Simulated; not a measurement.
# Nb3H6GdS, PBE: a self-consistent calculation at fixed positions

Program: an electronic-structure code (development build), plane waves with its own PAW datasets. The cell is a stack of two films. It was generated, and needn't be a real material.

## Input

Lengths are in Å, energies in eV and positions fractional. Keys for the starting density, mixing and convergence are left out.

```yaml
crystal:
  lattice:
    - [3.556877, 0.028857, 0.075777]
    - [-1.753448, 3.273317, -0.035872]
    - [0.222398, 0.006833, 10.606498]
  atoms:
    - { symbol: Nb, position: [0.76941, 0.658977, 0.103579] }
    - { symbol: Nb, position: [0.081672, 0.316464, 0.312715] }
    - { symbol: Nb, position: [0.481817, 0.007391, 0.492682] }
    - { symbol: H, position: [0.06362, 0.350136, 0.151467] }
    - { symbol: H, position: [0.488975, 0.059394, 0.348336] }
    - { symbol: H, position: [0.746519, 0.657538, 0.548062] }
    - { symbol: H, position: [0.420902, 0.008926, 0.037527] }
    - { symbol: H, position: [0.790144, 0.694277, 0.253162] }
    - { symbol: H, position: [0.085589, 0.346174, 0.455372] }
    - { symbol: Gd, position: [0.764766, 0.006093, 0.902548] }
    - { symbol: S, position: [0.401083, 0.302967, 0.715588] }
kpoints:
  mp_grid: { grid: [6, 6, 2], shift: [0.0, 0.0, 0.5] }
magnetization:
  spin_polarized: false
scf:
  occupations: { method: fermi_dirac }
  lower_state_search: "off"
hamiltonian:
  pseudopotentials: { kind: paw }
  xc: pbe
basis:
  ecutwfc: 420
```

## Result

- Free energy: -23977.5168 eV per cell, -2179.7743 eV per atom (its zero depends on the PAW datasets)
- Energy extrapolated to zero smearing: -23977.1190 eV per cell
- Valence electrons: 69
- k-points at the start of the run: 36
- Spin: not polarised

Electrons near each atom are the smooth valence density's integral over a sphere (radii in Å: Nb 1.40, H 0.66, Gd 1.40, S 1.32). The spheres may overlap, only waves up to 11 Å⁻¹ are summed, and the values aren't ionic charges.

| Atom | Electrons |
|---|---|
| Nb 1 | 11.62 |
| Nb 2 | 11.80 |
| Nb 3 | 11.53 |
| H 4 | 0.75 |
| H 5 | 0.86 |
| H 6 | 0.62 |
| H 7 | 0.70 |
| H 8 | 0.79 |
| H 9 | 0.87 |
| Gd 10 | 16.15 |
| S 11 | 5.29 |

Long-wave Fourier components of the smooth valence density, as its integral over the cell times exp(-iG·r), in electrons:

| h k l | d, Å | Re | Im |
|---|---|---|---|
| 0 0 1 | 10.599 | 4.64 | -6.71 |
| 0 0 2 | 5.300 | 7.23 | 9.86 |
| 0 0 3 | 3.533 | -4.72 | 2.96 |
| 0 1 0 | 3.287 | 10.7 | -4.41 |
| 1 0 0 | 3.147 | -1.13 | 12.5 |
| 0 1 1 | 3.140 | 1.02 | 17.6 |
| 0 1 -1 | 3.139 | 0.80 | -2.24 |
| 1 -1 0 | 3.106 | 1.76 | 10.6 |
| 1 0 1 | 3.049 | 2.55 | 8.35 |
| 1 -1 1 | 3.011 | 9.01 | 3.26 |
| 1 0 -1 | 2.986 | 9.34 | 22.8 |
| 1 -1 -1 | 2.952 | 10.5 | 4.35 |
| 0 1 2 | 2.795 | 20.2 | 19.0 |
| 0 1 -2 | 2.793 | 2.41 | -5.76 |

This state isn't known to be the ground state.
